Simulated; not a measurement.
# Ge2La2Co2, a composed functional: a self-consistent calculation at fixed positions

Program: an electronic-structure code (development build), plane waves with its own PAW datasets. The cell is a known structure type with other elements put in, then strained and with its atoms displaced. It was generated, and needn't be a real material.

## Input

Lengths are in Å, energies in eV and positions fractional. Keys for the starting density, mixing and convergence are left out.

```yaml
crystal:
  lattice:
    - [4.339049, 0.015557, -0.015902]
    - [0.015557, 4.318768, 0.038693]
    - [-0.026062, 0.063413, 7.147993]
  atoms:
    - { symbol: Ge, position: [0.000286, 0.490913, 0.818679] }
    - { symbol: Ge, position: [0.47117, 0.987655, 0.193988] }
    - { symbol: La, position: [0.017307, 0.517236, 0.312749] }
    - { symbol: La, position: [0.499495, 0.981935, 0.685959] }
    - { symbol: Co, position: [0.01288, 0.007481, 0.982786] }
    - { symbol: Co, position: [0.515869, 0.490263, 0.985334] }
kpoints:
  mp_grid: { grid: [3, 3, 2], shift: [0, 0, 0] }
magnetization:
  spin_polarized: false
scf:
  occupations: { method: fermi_dirac }
hamiltonian:
  pseudopotentials: { kind: paw }
  xc: { preset: r2scan0, exx: 0.132 }
basis:
  ecutwfc: 500
```

## Result

The hybrid ran on the mesh above. Its free energy and density were then corrected to a 4×4×3 mesh, by adding the change that an r2SCAN run showed between the two meshes.

- Free energy: -31395.7366 eV per cell, -5232.6228 eV per atom (its zero depends on the PAW datasets)
- Valence electrons: 84
- k-points at the start of the run: 10
- Spin: not polarised

Electrons near each atom are the smooth valence density's integral over a sphere (radii in Å: Ge 1.40, La 1.40, Co 1.39). The spheres may overlap, only waves up to 11 Å⁻¹ are summed, and the values aren't ionic charges.

| Atom | Electrons |
|---|---|
| Ge 1 | 13.17 |
| Ge 2 | 13.00 |
| La 3 | 8.18 |
| La 4 | 8.19 |
| Co 5 | 16.67 |
| Co 6 | 16.65 |

Long-wave Fourier components of the smooth valence density, as the integral over the cell of the density times exp(-iG·r), in electrons:

| h k l | d, Å | Re | Im |
|---|---|---|---|
| 0 0 1 | 7.147 | 35.0 | 2.79 |
| 1 0 0 | 4.339 | 0.16 | -2.56 |
| 0 1 0 | 4.318 | 0.02 | 0.10 |
| 0 1 1 | 3.725 | 0.63 | -11.8 |
| 1 0 -1 | 3.721 | 3.28 | -10.3 |
| 1 0 1 | 3.697 | -1.45 | 9.98 |
| 0 1 -1 | 3.667 | -2.32 | 7.94 |
| 0 0 2 | 3.574 | 4.12 | 6.60 |
| 1 1 0 | 3.072 | -1.84 | -4.84 |
| 1 -1 0 | 3.050 | -2.18 | -2.48 |
| 1 1 1 | 2.830 | 19.6 | -0.82 |
| 1 -1 -1 | 2.823 | 21.5 | -5.33 |
| 1 1 -1 | 2.815 | 20.5 | -5.57 |
| 1 -1 1 | 2.787 | 18.2 | 0.08 |

This state isn't known to be the ground state. Spin polarisation was switched off, and a magnetic state may lie much lower.
